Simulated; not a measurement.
# MgLiSnPd, r2SCAN +U: a self-consistent calculation at fixed positions

Program: an electronic-structure code (development build), plane waves with its own PAW datasets. The cell is a known structure type with other elements put in, then strained and with its atoms displaced. It was generated, and needn't be a real material.

## Input

Lengths are in Å, energies in eV and positions fractional. Keys for the starting density, mixing and convergence are left out.

```yaml
crystal:
  lattice:
    - [-0.058757, 3.174562, 3.133671]
    - [3.259931, -0.058476, 3.133389]
    - [3.220232, 3.134582, -0.018777]
  atoms:
    - { symbol: Mg, position: [0.490207, 0.489915, 0.448035] }
    - { symbol: Li, position: [0.715761, 0.750505, 0.772424] }
    - { symbol: Sn, position: [0.00436, 0.037113, 0.983934] }
    - { symbol: Pd, position: [0.268189, 0.218752, 0.267756] }
kpoints:
  mp_grid: { grid: [5, 5, 5], shift: [0.0, 0.5, 0.0] }
magnetization:
  spin_polarized: false
scf:
  occupations: { method: gaussian, width: 0.0628 }
  lower_state_search: "off"
hamiltonian:
  pseudopotentials: { kind: paw }
  xc: r2scan
  hubbard: { projectors: atomic, sites: [{ species: Pd, l: d, u_eff: 1.95 }] }
basis:
  ecutwfc: 500
```

## Result

- Free energy: -15157.6404 eV per cell, -3789.4101 eV per atom (its zero depends on the PAW datasets)
- Energy extrapolated to zero smearing: -15157.6392 eV per cell
- Valence electrons: 45
- k-points at the start of the run: 63
- Spin: not polarised

Electrons near each atom are the smooth valence density's integral over a sphere (radii in Å: Mg 1.40, Li 1.40, Sn 1.40, Pd 1.40). The spheres may overlap, only waves up to 11 Å⁻¹ are summed, and the values aren't ionic charges.

| Atom | Electrons |
|---|---|
| Mg 1 | 9.11 |
| Li 2 | 2.92 |
| Sn 3 | 12.42 |
| Pd 4 | 17.53 |

Eigenvalues of the Hubbard occupation matrices (for one spin):

- Pd 4 4d: 0.97 0.98 0.98 0.98 0.99

Long-wave Fourier components of the smooth valence density, as the integral over the cell of the density times exp(-iG·r), in electrons:

| h k l | d, Å | Re | Im |
|---|---|---|---|
| 0 1 0 | 3.729 | 4.31 | -13.9 |
| 1 0 0 | 3.729 | -0.12 | -12.2 |
| 0 0 1 | 3.669 | 0.98 | -12.8 |
| 1 1 1 | 3.640 | 3.03 | 6.42 |
| 0 1 1 | 3.268 | 1.11 | 0.89 |
| 1 0 1 | 3.183 | 1.44 | 6.03 |
| 1 1 0 | 3.143 | 1.42 | -2.69 |
| 1 -1 0 | 2.316 | 22.4 | -1.14 |
| 1 0 -1 | 2.272 | 22.3 | -1.88 |
| 1 2 1 | 2.259 | 21.1 | 2.25 |
| 1 1 2 | 2.246 | 20.5 | 2.62 |
| 0 1 -1 | 2.243 | 21.4 | -0.74 |
| 2 1 1 | 2.230 | 21.1 | 1.11 |
| 1 -1 -1 | 1.978 | 1.61 | 8.07 |

This state isn't known to be the ground state.
